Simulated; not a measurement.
# Rh2Br6, PBEsol: a self-consistent calculation at fixed positions

Program: an electronic-structure code (development build), plane waves with its own PAW datasets. The cell is a known structure type with other elements put in, at an estimated volume. It was generated, and needn't be a real material.

## Input

Lengths are in Å, energies in eV and positions fractional. Keys for the starting density, mixing and convergence are left out.

```yaml
crystal:
  lattice:
    - [3.2199575, 5.56639039, 0.0]
    - [3.2199575, -5.56639039, 0.0]
    - [2.10955064, 0.0, -5.95355396]
  atoms:
    - { symbol: Rh, position: [0.16643, 0.83357, 0.5], spin: 1, spin_axis: [-0.74185, -0.16799, -0.64919] }
    - { symbol: Rh, position: [0.83357, 0.16643, 0.5], spin: 1, spin_axis: [-0.12495, 0.1862, 0.97453] }
    - { symbol: Br, position: [0.57835, 0.93139, 0.2605] }
    - { symbol: Br, position: [0.06861, 0.42165, 0.7395] }
    - { symbol: Br, position: [0.42165, 0.06861, 0.7395] }
    - { symbol: Br, position: [0.93139, 0.57835, 0.2605] }
    - { symbol: Br, position: [0.77688, 0.77688, 0.74341] }
    - { symbol: Br, position: [0.22312, 0.22312, 0.25659] }
kpoints:
  mp_grid: { grid: [4, 4, 3], shift: [0.0, 0.0, 0.0] }
magnetization:
  noncollinear: true
  spin_orbit: false
scf:
  occupations: { method: methfessel_paxton, width: 0.0916 }
hamiltonian:
  pseudopotentials: { kind: paw }
  xc: pbesol
total_charge: 1
basis:
  ecutwfc: 420
```

## Result

- Free energy: -29104.6433 eV per cell, -3638.0804 eV per atom (its zero depends on the PAW datasets)
- Energy extrapolated to zero smearing: -29104.6404 eV per cell
- Valence electrons: 75
- k-points at the start of the run: 17
- Spin: spinor wavefunctions, with every site's spin moment under 0.01 μB

Electrons near each atom are the smooth valence density's integral over a sphere (radii in Å: Rh 1.40, Br 1.40). The spheres may overlap, only waves up to 11 Å⁻¹ are summed, and the values aren't ionic charges.

| Atom | Electrons |
|---|---|
| Rh 1 | 16.10 |
| Rh 2 | 16.10 |
| Br 3 | 5.95 |
| Br 4 | 5.95 |
| Br 5 | 5.95 |
| Br 6 | 5.95 |
| Br 7 | 5.96 |
| Br 8 | 5.96 |

Long-wave Fourier components of the smooth valence density, as its integral over the cell times exp(-iG·r), in electrons:

| h k l | d, Å | Re | Im |
|---|---|---|---|
| 0 0 1 | 5.954 | -31.6 | 0.00 |
| 1 -1 0 | 5.566 | -16.6 | 0.00 |
| 0 1 0 | 5.329 | 16.4 | 0.00 |
| 1 0 0 | 5.329 | 16.4 | 0.00 |
| 0 1 1 | 4.717 | -14.7 | 0.00 |
| 1 0 1 | 4.717 | -14.7 | 0.00 |
| 1 -1 1 | 4.066 | 13.0 | 0.00 |
| 1 -1 -1 | 4.066 | 13.0 | 0.00 |
| 0 1 -1 | 3.494 | -11.1 | 0.00 |
| 1 0 -1 | 3.494 | -11.1 | 0.00 |
| 1 -2 0 | 3.166 | -21.4 | 0.00 |
| 2 -1 0 | 3.166 | -21.4 | 0.00 |
| 1 1 1 | 3.165 | -22.3 | 0.00 |
| 1 1 0 | 3.035 | 4.78 | 0.00 |

This state isn't known to be the ground state.
